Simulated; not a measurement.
# Be4Pr2, PBE: a self-consistent calculation at fixed positions

Program: an electronic-structure code (development build), plane waves with its own PAW datasets. The cell is disordered. It was generated, and needn't be a real material.

## Input

Lengths are in Å, energies in eV and positions fractional. Keys for the starting density, mixing and convergence are left out.

```yaml
crystal:
  lattice:
    - [4.652957, -0.408267, -0.655748]
    - [0.225444, 4.162084, -0.309184]
    - [-0.211852, -0.201318, 4.430863]
  atoms:
    - { symbol: Be, position: [0.280826, 0.826497, 0.202518] }
    - { symbol: Be, position: [0.958544, 0.838054, 0.588244] }
    - { symbol: Be, position: [0.218625, 0.349473, 0.130259] }
    - { symbol: Be, position: [0.945412, 0.6235, 0.938657] }
    - { symbol: Pr, position: [0.424956, 0.562075, 0.68284] }
    - { symbol: Pr, position: [0.72465, 0.165275, 0.188506] }
kpoints:
  mp_grid: { grid: [4, 4, 4], shift: [0.0, 0.5, 0.0] }
magnetization:
  spin_polarized: false
scf:
  occupations: { method: fermi_dirac }
  lower_state_search: "off"
hamiltonian:
  pseudopotentials: { kind: paw }
  xc: pbe
basis:
  ecutwfc: 420
```

## Result

- Free energy: -14234.6280 eV per cell, -2372.4380 eV per atom (its zero depends on the PAW datasets)
- Energy extrapolated to zero smearing: -14234.3502 eV per cell
- Valence electrons: 34
- k-points at the start of the run: 32
- Spin: not polarised

Electrons near each atom are the smooth valence density's integral over a sphere (radii in Å: Be 1.31, Pr 1.40). The spheres may overlap, only waves up to 11 Å⁻¹ are summed, and the values aren't ionic charges.

| Atom | Electrons |
|---|---|
| Be 1 | 2.39 |
| Be 2 | 2.05 |
| Be 3 | 2.51 |
| Be 4 | 2.60 |
| Pr 5 | 10.84 |
| Pr 6 | 10.81 |

Long-wave Fourier components of the smooth valence density, as its integral over the cell times exp(-iG·r), in electrons:

| h k l | d, Å | Re | Im |
|---|---|---|---|
| 1 0 0 | 4.633 | -6.88 | 2.99 |
| 0 0 1 | 4.331 | 1.06 | -1.07 |
| 0 1 0 | 4.144 | -3.84 | -2.01 |
| 1 0 -1 | 3.506 | -5.11 | 6.75 |
| 0 1 -1 | 3.206 | 9.77 | 4.90 |
| 1 -1 0 | 3.162 | -1.68 | 5.98 |
| 1 1 0 | 3.021 | 9.37 | 4.80 |
| 1 0 1 | 2.905 | 7.63 | -0.43 |
| 0 1 1 | 2.820 | -4.01 | -9.26 |
| 1 1 -1 | 2.772 | -3.36 | 0.09 |
| 1 -1 -1 | 2.590 | -1.88 | -7.32 |
| 1 -1 1 | 2.519 | -3.98 | 5.53 |
| 2 0 0 | 2.317 | -1.39 | 1.99 |
| 1 1 1 | 2.260 | 0.95 | 1.25 |

This state isn't known to be the ground state.
